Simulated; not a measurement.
# Mg4Pt2Si2, revPBE: a self-consistent calculation at fixed positions

Program: an electronic-structure code (development build), plane waves with its own PAW datasets. The cell is a crystal's, with a point defect. It was generated, and needn't be a real material.

## Input

Lengths are in Å, energies in eV and positions fractional. Keys for the starting density, mixing and convergence are left out.

```yaml
crystal:
  lattice:
    - [2.119449, 3.706836, 0.007482]
    - [-2.145659, 3.721968, 0.014914]
    - [-0.014924, 0.025965, 8.555755]
  atoms:
    - { symbol: Mg, position: [0.347074, 0.328317, 0.572445] }
    - { symbol: Mg, position: [0.646264, 0.688284, 0.063449] }
    - { symbol: Pt, position: [0.319736, 0.323375, 0.925308] }
    - { symbol: Mg, position: [0.67573, 0.627022, 0.433002] }
    - { symbol: Mg, position: [0.303136, 0.342232, 0.244872] }
    - { symbol: Pt, position: [0.701061, 0.633094, 0.761895] }
    - { symbol: Si, position: [0.988315, 0.014455, 0.257772] }
    - { symbol: Si, position: [0.99857, 0.021531, 0.743153] }
kpoints:
  mp_grid: { grid: [5, 5, 2], shift: [0.5, 0.0, 0.5] }
magnetization:
  spin_polarized: false
scf:
  occupations: { method: fermi_dirac, width: 0.0692 }
  lower_state_search: "off"
hamiltonian:
  pseudopotentials: { kind: paw }
  xc: revpbe
basis:
  ecutwfc: 420
```

## Result

- Free energy: -34045.9353 eV per cell, -4255.7419 eV per atom (its zero depends on the PAW datasets)
- Energy extrapolated to zero smearing: -34045.9086 eV per cell
- Valence electrons: 84
- k-points at the start of the run: 25
- Spin: not polarised

Electrons near each atom are the smooth valence density's integral over a sphere (radii in Å: Mg 1.40, Pt 1.40, Si 1.40). The spheres may overlap, only waves up to 11 Å⁻¹ are summed, and the values aren't ionic charges.

| Atom | Electrons |
|---|---|
| Mg 1 | 9.09 |
| Mg 2 | 9.17 |
| Pt 3 | 17.00 |
| Mg 4 | 9.10 |
| Mg 5 | 9.43 |
| Pt 6 | 17.23 |
| Si 7 | 3.33 |
| Si 8 | 3.49 |

Long-wave Fourier components of the smooth valence density, as the integral over the cell of the density times exp(-iG·r), in electrons:

| h k l | d, Å | Re | Im |
|---|---|---|---|
| 0 0 1 | 8.556 | 7.95 | 11.6 |
| 0 0 2 | 4.278 | -1.72 | 6.59 |
| 1 1 0 | 3.714 | -25.7 | -2.20 |
| 0 1 0 | 3.710 | -27.1 | -3.05 |
| 1 0 0 | 3.688 | -20.9 | 0.09 |
| 1 1 1 | 3.415 | -1.82 | -1.59 |
| 0 1 1 | 3.411 | -2.85 | -6.62 |
| 1 1 -1 | 3.400 | -9.64 | 6.38 |
| 0 1 -1 | 3.396 | 2.20 | 3.03 |
| 1 0 1 | 3.386 | -8.16 | -6.58 |
| 1 0 -1 | 3.386 | 3.47 | -1.95 |
| 0 0 3 | 2.852 | -1.71 | 0.86 |
| 1 1 2 | 2.813 | -1.33 | 1.09 |
| 0 1 2 | 2.811 | 1.20 | -6.45 |

This state isn't known to be the ground state.
